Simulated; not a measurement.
# O2NiH4Cl2, r2SCAN +U: a self-consistent calculation at fixed positions

Program: an electronic-structure code (development build), plane waves with its own PAW datasets. The cell is a known structure type with other elements put in, at an estimated volume. It was generated, and needn't be a real material.

## Input

Lengths are in Å, energies in eV and positions fractional. Keys for the starting density, mixing and convergence are left out.

```yaml
crystal:
  lattice:
    - [3.6613554, 4.24212138, 0.0]
    - [3.6613554, -4.24212138, 0.0]
    - [0.51860904, 0.0, -3.59892507]
  atoms:
    - { symbol: O, position: [0.2419, 0.7581, 0.0], spin: 0.0 }
    - { symbol: O, position: [0.7581, 0.2419, 0.0], spin: 0.0 }
    - { symbol: Ni, position: [0.0, 0.0, 0.0], spin: 2.0 }
    - { symbol: H, position: [0.3866, 0.7704, 0.8558], spin: 0.0 }
    - { symbol: H, position: [0.2296, 0.6134, 0.1442], spin: 0.0 }
    - { symbol: H, position: [0.6134, 0.2296, 0.1442], spin: 0.0 }
    - { symbol: H, position: [0.7704, 0.3866, 0.8558], spin: 0.0 }
    - { symbol: Cl, position: [0.2381, 0.2381, 0.4396], spin: 0.0 }
    - { symbol: Cl, position: [0.7619, 0.7619, 0.5604], spin: 0.0 }
kpoints:
  mp_grid: { grid: [3, 3, 5], shift: [0.0, 0.0, 0.0] }
magnetization:
  spin_polarized: true
scf:
  occupations: { method: fermi_dirac, width: 0.0124 }
  lower_state_search: "off"
hamiltonian:
  pseudopotentials: { kind: paw }
  xc: r2scan
  hubbard:
    projectors: all-electron-ortho-atomic
    sites: [{ species: Ni, l: d, u_eff: 4.14 }]
basis:
  ecutwfc: 500
```

## Result

- Free energy: -9216.5607 eV per cell, -1024.0623 eV per atom (its zero depends on the PAW datasets)
- Energy extrapolated to zero smearing: -9216.5607 eV per cell
- Valence electrons: 48
- k-points at the start of the run: 16
- Spin: collinear
- Total spin moment of the cell: about 2.0 μB

Electrons near each atom are the smooth valence density's integral over a sphere (radii in Å: O 0.95, Ni 1.38, H 0.66, Cl 1.28). The spheres may overlap, only waves up to 11 Å⁻¹ are summed, and the values aren't ionic charges. The spin moments are the program's own, from other spheres that don't overlap.

| Atom | Electrons | Spin moment, μB |
|---|---|---|
| O 1 | 6.15 | 0.01 |
| O 2 | 6.15 | 0.01 |
| Ni 3 | 17.08 | 1.74 |
| H 4 | 1.20 | 0.00 |
| H 5 | 1.20 | 0.00 |
| H 6 | 1.20 | 0.00 |
| H 7 | 1.20 | 0.00 |
| Cl 8 | 6.26 | 0.06 |
| Cl 9 | 6.26 | 0.06 |

Eigenvalues of the Hubbard occupation matrices (spin up; spin down):

- Ni 3 3d: 0.99 1.00 1.00 1.00 1.00; 0.10 0.12 1.00 1.00 1.00

Long-wave Fourier components of the smooth valence density, as its integral over the cell times exp(-iG·r), in electrons:

| h k l | d, Å | Re | Im |
|---|---|---|---|
| 0 1 0 | 5.511 | 16.6 | 0.00 |
| 1 0 0 | 5.511 | 16.6 | 0.00 |
| 1 -1 0 | 4.242 | 12.7 | 0.00 |
| 1 1 0 | 3.624 | 17.0 | 0.00 |
| 0 0 1 | 3.599 | 17.6 | 0.00 |
| 0 1 1 | 3.175 | 10.2 | 0.00 |
| 1 0 1 | 3.175 | 10.2 | 0.00 |
| 0 1 -1 | 2.874 | 15.4 | 0.00 |
| 1 0 -1 | 2.874 | 15.4 | 0.00 |
| 1 1 1 | 2.758 | 28.4 | 0.00 |
| 0 2 0 | 2.755 | -2.58 | 0.00 |
| 2 0 0 | 2.755 | -2.58 | 0.00 |
| 1 -1 1 | 2.744 | -2.25 | 0.00 |
| 1 -1 -1 | 2.744 | -2.25 | 0.00 |

This state isn't known to be the ground state.
